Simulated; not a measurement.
# Na3F6PH4Pt, r2SCAN: a self-consistent calculation at fixed positions

Program: an electronic-structure code (development build), plane waves with its own PAW datasets. The cell is a stack of two films. It was generated, and needn't be a real material.

## Input

Lengths are in Å, energies in eV and positions fractional. Keys for the starting density, mixing and convergence are left out.

```yaml
crystal:
  lattice:
    - [5.150699, -0.075098, 0.040802]
    - [-2.527395, 4.477485, -0.084654]
    - [0.072382, -0.131639, 9.15507]
  atoms:
    - { symbol: Na, position: [0.507707, 0.1394, 0.309705] }
    - { symbol: F, position: [0.699907, 0.944529, 0.159534] }
    - { symbol: F, position: [0.130959, 0.97907, 0.150948] }
    - { symbol: F, position: [0.322272, 0.338129, 0.446595] }
    - { symbol: F, position: [0.903226, 0.361319, 0.434138] }
    - { symbol: F, position: [0.323, 0.76359, 0.44766] }
    - { symbol: F, position: [0.700094, 0.552483, 0.151881] }
    - { symbol: P, position: [0.841508, 0.806114, 0.045353] }
    - { symbol: H, position: [0.343089, 0.81783, 0.828674] }
    - { symbol: H, position: [0.904658, 0.398386, 0.848643] }
    - { symbol: H, position: [0.061311, 0.228475, 0.64898] }
    - { symbol: H, position: [0.482524, 0.638267, 0.659159] }
    - { symbol: Pt, position: [0.177981, 0.517011, 0.753319] }
    - { symbol: Na, position: [0.520617, 0.173837, 0.653911] }
    - { symbol: Na, position: [0.840542, 0.821746, 0.855156] }
kpoints:
  mp_grid: { grid: [4, 4, 2], shift: [0.0, 0.5, 0.5] }
magnetization:
  spin_polarized: false
scf:
  occupations: { method: fermi_dirac }
  lower_state_search: "off"
hamiltonian:
  pseudopotentials: { kind: paw }
  xc: r2scan
basis:
  ecutwfc: 500
```

## Result

- Free energy: -22675.6528 eV per cell, -1511.7102 eV per atom (its zero depends on the PAW datasets)
- Energy extrapolated to zero smearing: -22675.4873 eV per cell
- Valence electrons: 96
- k-points at the start of the run: 16
- Spin: not polarised

Electrons near each atom are the smooth valence density's integral over a sphere (radii in Å: Na 1.40, F 0.96, P 1.39, H 0.66, Pt 1.40). The spheres may overlap, only waves up to 11 Å⁻¹ are summed, and the values aren't ionic charges.

| Atom | Electrons |
|---|---|
| Na 1 | 8.67 |
| F 2 | 6.86 |
| F 3 | 6.83 |
| F 4 | 6.54 |
| F 5 | 6.52 |
| F 6 | 6.52 |
| F 7 | 6.91 |
| P 8 | 8.71 |
| H 9 | 0.82 |
| H 10 | 0.81 |
| H 11 | 0.71 |
| H 12 | 0.70 |
| Pt 13 | 17.64 |
| Na 14 | 8.25 |
| Na 15 | 9.12 |

Long-wave Fourier components of the smooth valence density, as its integral over the cell times exp(-iG·r), in electrons:

| h k l | d, Å | Re | Im |
|---|---|---|---|
| 0 0 1 | 9.151 | -6.20 | 0.63 |
| 0 0 2 | 4.576 | -15.8 | -0.29 |
| 1 -1 0 | 4.462 | -5.69 | 1.09 |
| 1 0 0 | 4.449 | -3.10 | -3.73 |
| 0 1 0 | 4.439 | -2.90 | -0.46 |
| 1 -1 1 | 4.056 | 5.26 | -8.00 |
| 0 1 -1 | 4.040 | 12.0 | 34.5 |
| 1 0 -1 | 4.002 | 0.09 | 7.02 |
| 1 0 1 | 4.000 | 23.3 | 25.1 |
| 1 -1 -1 | 3.967 | 32.1 | 2.68 |
| 0 1 1 | 3.950 | 4.53 | 2.77 |
| 1 -1 2 | 3.240 | -1.34 | -7.54 |
| 0 1 -2 | 3.233 | 1.34 | 7.94 |
| 1 0 -2 | 3.191 | -4.12 | -3.70 |

This state isn't known to be the ground state.
